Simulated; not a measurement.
# Sr2MoFeO6, r2SCAN with spin-orbit coupling: a self-consistent calculation at fixed positions

Program: an electronic-structure code (development build), plane waves with its own PAW datasets. The cell is strained, with displaced atoms. It was generated, and needn't be a real material.

## Input

Lengths are in Å, energies in eV and positions fractional. Keys for the starting density, mixing and convergence are left out.

```yaml
crystal:
  lattice:
    - [-0.015086, 5.623201, 0.02624]
    - [5.508755, -0.015086, -0.03573]
    - [2.772184, 2.785441, -3.895339]
  atoms:
    - { symbol: Sr, position: [0.74197, 0.247212, 0.492401] }
    - { symbol: Sr, position: [0.228182, 0.725848, 0.520166] }
    - { symbol: Mo, position: [0.491494, 0.517397, 0.003185] }
    - { symbol: Fe, position: [0.009807, 0.028611, 0.986188] }
    - { symbol: O, position: [0.260815, 0.231068, 0.516213] }
    - { symbol: O, position: [0.770773, 0.777633, 0.452916] }
    - { symbol: O, position: [0.263863, 0.239108, 0.022404] }
    - { symbol: O, position: [0.211773, 0.756792, 0.988009] }
    - { symbol: O, position: [0.739167, 0.75181, 0.988899] }
    - { symbol: O, position: [0.763191, 0.275062, 0.006821] }
kpoints:
  mp_grid: { grid: [4, 4, 5], shift: [0.5, 0.5, 0.5] }
magnetization:
  noncollinear: true
  spin_orbit: true
scf:
  occupations: { method: fermi_dirac }
hamiltonian:
  pseudopotentials: { kind: paw_fr }
  xc: r2scan
basis:
  ecutwfc: 500
```

## Result

- Free energy: -19967.3496 eV per cell, -1996.7350 eV per atom (its zero depends on the PAW datasets)
- Energy extrapolated to zero smearing: -19967.3171 eV per cell
- Valence electrons: 86
- k-points at the start of the run: 40
- Spin: spinor wavefunctions, with every site's spin moment under 0.01 μB

Electrons near each atom are the smooth valence density's integral over a sphere (radii in Å: Sr 1.40, Mo 1.40, Fe 1.40, O 0.95). The spheres may overlap, only waves up to 11 Å⁻¹ are summed, and the values aren't ionic charges.

| Atom | Electrons |
|---|---|
| Sr 1 | 8.04 |
| Sr 2 | 8.05 |
| Mo 3 | 13.30 |
| Fe 4 | 16.91 |
| O 5 | 5.77 |
| O 6 | 5.74 |
| O 7 | 5.76 |
| O 8 | 5.73 |
| O 9 | 5.78 |
| O 10 | 5.75 |

Long-wave Fourier components of the smooth valence density, as the integral over the cell of the density times exp(-iG·r), in electrons:

| h k l | d, Å | Re | Im |
|---|---|---|---|
| 1 0 0 | 4.578 | 5.01 | -1.18 |
| 1 0 1 | 4.537 | 6.01 | 0.32 |
| 0 1 1 | 4.523 | 1.58 | 0.13 |
| 0 1 0 | 4.468 | 3.55 | -1.35 |
| 1 -1 0 | 3.945 | 20.1 | -0.03 |
| 1 1 1 | 3.924 | 20.1 | -4.59 |
| 0 0 1 | 3.890 | 20.4 | 0.22 |
| 2 0 1 | 2.812 | 18.6 | -0.33 |
| 1 -1 -1 | 2.792 | 17.7 | 2.06 |
| 1 1 2 | 2.767 | 17.4 | -0.63 |
| 1 1 0 | 2.759 | 16.9 | -0.79 |
| 0 2 1 | 2.754 | 16.9 | -1.77 |
| 1 -1 1 | 2.748 | 17.4 | 0.47 |
| 2 -1 0 | 2.398 | 0.05 | -1.05 |

A later search on this cell and these settings reached a state 84 meV per atom lower, so the state above isn't the ground state.
